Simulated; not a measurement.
# Pd12Pb8Cr4, a composed functional +U: a self-consistent calculation at fixed positions

Program: an electronic-structure code (development build), plane waves with its own PAW datasets. The cell is disordered. It was generated, and needn't be a real material.

## Input

Lengths are in Å, energies in eV and positions fractional. Keys for the starting density, mixing and convergence are left out.

```yaml
crystal:
  lattice:
    - [8.468824, 1.437818, 1.203091]
    - [-2.484711, 7.9504, 0.504703]
    - [-0.270179, 0.417309, 6.476326]
  atoms:
    - { symbol: Pd, position: [0.421011, 0.754817, 0.808259] }
    - { symbol: Pd, position: [0.291599, 0.909179, 0.106567] }
    - { symbol: Pd, position: [0.851974, 0.415585, 0.354808] }
    - { symbol: Pd, position: [0.157251, 0.898435, 0.763495] }
    - { symbol: Pb, position: [0.548204, 0.349499, 0.305956] }
    - { symbol: Pb, position: [0.127526, 0.310694, 0.353816] }
    - { symbol: Pb, position: [0.271107, 0.729899, 0.471338] }
    - { symbol: Pb, position: [0.509697, 0.669957, 0.187781] }
    - { symbol: Pb, position: [0.970708, 0.594198, 0.630703] }
    - { symbol: Pb, position: [0.32491, 0.427022, 0.60769] }
    - { symbol: Pb, position: [0.95762, 0.119886, 0.70608] }
    - { symbol: Pb, position: [0.323354, 0.083187, 0.419859] }
    - { symbol: Cr, position: [0.594317, 0.977709, 0.979233] }
    - { symbol: Cr, position: [0.378887, 0.145593, 0.804148] }
    - { symbol: Cr, position: [0.022207, 0.918871, 0.412615] }
    - { symbol: Cr, position: [0.68046, 0.233595, 0.680399] }
    - { symbol: Pd, position: [0.779774, 0.232007, 0.060413] }
    - { symbol: Pd, position: [0.354732, 0.427177, 0.018798] }
    - { symbol: Pd, position: [0.603392, 0.531687, 0.708857] }
    - { symbol: Pd, position: [0.769316, 0.712976, 0.374046] }
    - { symbol: Pd, position: [0.028746, 0.715562, 0.122137] }
    - { symbol: Pd, position: [0.781373, 0.555899, 0.001747] }
    - { symbol: Pd, position: [0.775091, 0.826114, 0.736126] }
    - { symbol: Pd, position: [0.052141, 0.429176, 0.978247] }
kpoints:
  mp_grid: { grid: [2, 3, 3], shift: [0.0, 0.0, 0.0] }
magnetization:
  spin_polarized: false
scf:
  occupations: { method: cold, width: 0.2212 }
  lower_state_search: "off"
hamiltonian:
  pseudopotentials: { kind: paw }
  xc: { exchange: rpbe, correlation: vwn5 }
  hubbard:
    projectors: all-electron-ortho-atomic
    sites: [{ species: Cr, l: d, u_eff: 4.52 }]
basis:
  ecutwfc: 420
```

## Result

- Free energy: -194147.1444 eV per cell, -8089.4643 eV per atom (its zero depends on the PAW datasets)
- Energy extrapolated to zero smearing: -194147.1600 eV per cell
- Valence electrons: 384
- k-points at the start of the run: 10
- Spin: not polarised

Electrons near each atom are the smooth valence density's integral over a sphere (radii in Å: Pd 1.40, Pb 1.40, Cr 1.40). The spheres may overlap, only waves up to 11 Å⁻¹ are summed, and the values aren't ionic charges.

| Atom | Electrons |
|---|---|
| Pd 1 | 17.44 |
| Pd 2 | 17.62 |
| Pd 3 | 17.60 |
| Pd 4 | 17.57 |
| Pb 5 | 12.39 |
| Pb 6 | 12.42 |
| Pb 7 | 12.51 |
| Pb 8 | 12.38 |
| Pb 9 | 12.31 |
| Pb 10 | 12.49 |
| Pb 11 | 12.26 |
| Pb 12 | 12.43 |
| Cr 13 | 13.23 |
| Cr 14 | 13.30 |
| Cr 15 | 13.24 |
| Cr 16 | 13.20 |
| Pd 17 | 17.37 |
| Pd 18 | 17.49 |
| Pd 19 | 17.48 |
| Pd 20 | 17.48 |
| Pd 21 | 17.39 |
| Pd 22 | 17.57 |
| Pd 23 | 17.40 |
| Pd 24 | 17.44 |

Eigenvalues of the Hubbard occupation matrices (for one spin):

- Cr 13 3d: 0.04 0.08 0.58 0.91 0.94
- Cr 14 3d: 0.07 0.09 0.64 0.88 0.95
- Cr 15 3d: 0.07 0.10 0.52 0.92 0.95
- Cr 16 3d: 0.06 0.07 0.54 0.92 0.95

Long-wave Fourier components of the smooth valence density, as its integral over the cell times exp(-iG·r), in electrons:

| h k l | d, Å | Re | Im |
|---|---|---|---|
| 1 0 0 | 8.537 | 2.92 | 4.35 |
| 0 1 0 | 8.187 | -34.6 | 26.0 |
| 0 0 1 | 6.385 | 19.5 | 18.2 |
| 1 -1 0 | 6.375 | -5.57 | -40.9 |
| 1 1 0 | 5.532 | 5.24 | -25.1 |
| 1 0 1 | 5.456 | -17.8 | -14.8 |
| 0 1 1 | 5.445 | -10.8 | 21.9 |
| 1 0 -1 | 4.827 | -14.7 | 19.0 |
| 0 1 -1 | 4.705 | -0.15 | -19.3 |
| 1 1 1 | 4.621 | -20.3 | 8.01 |
| 1 -1 -1 | 4.560 | -22.0 | 3.46 |
| 1 -1 1 | 4.464 | -50.1 | 29.7 |
| 2 0 0 | 4.268 | -21.1 | 24.3 |
| 0 2 0 | 4.094 | -10.2 | 28.8 |

A later search on this cell and these settings reached a state 2.7 meV per atom lower, so the state above isn't the ground state.
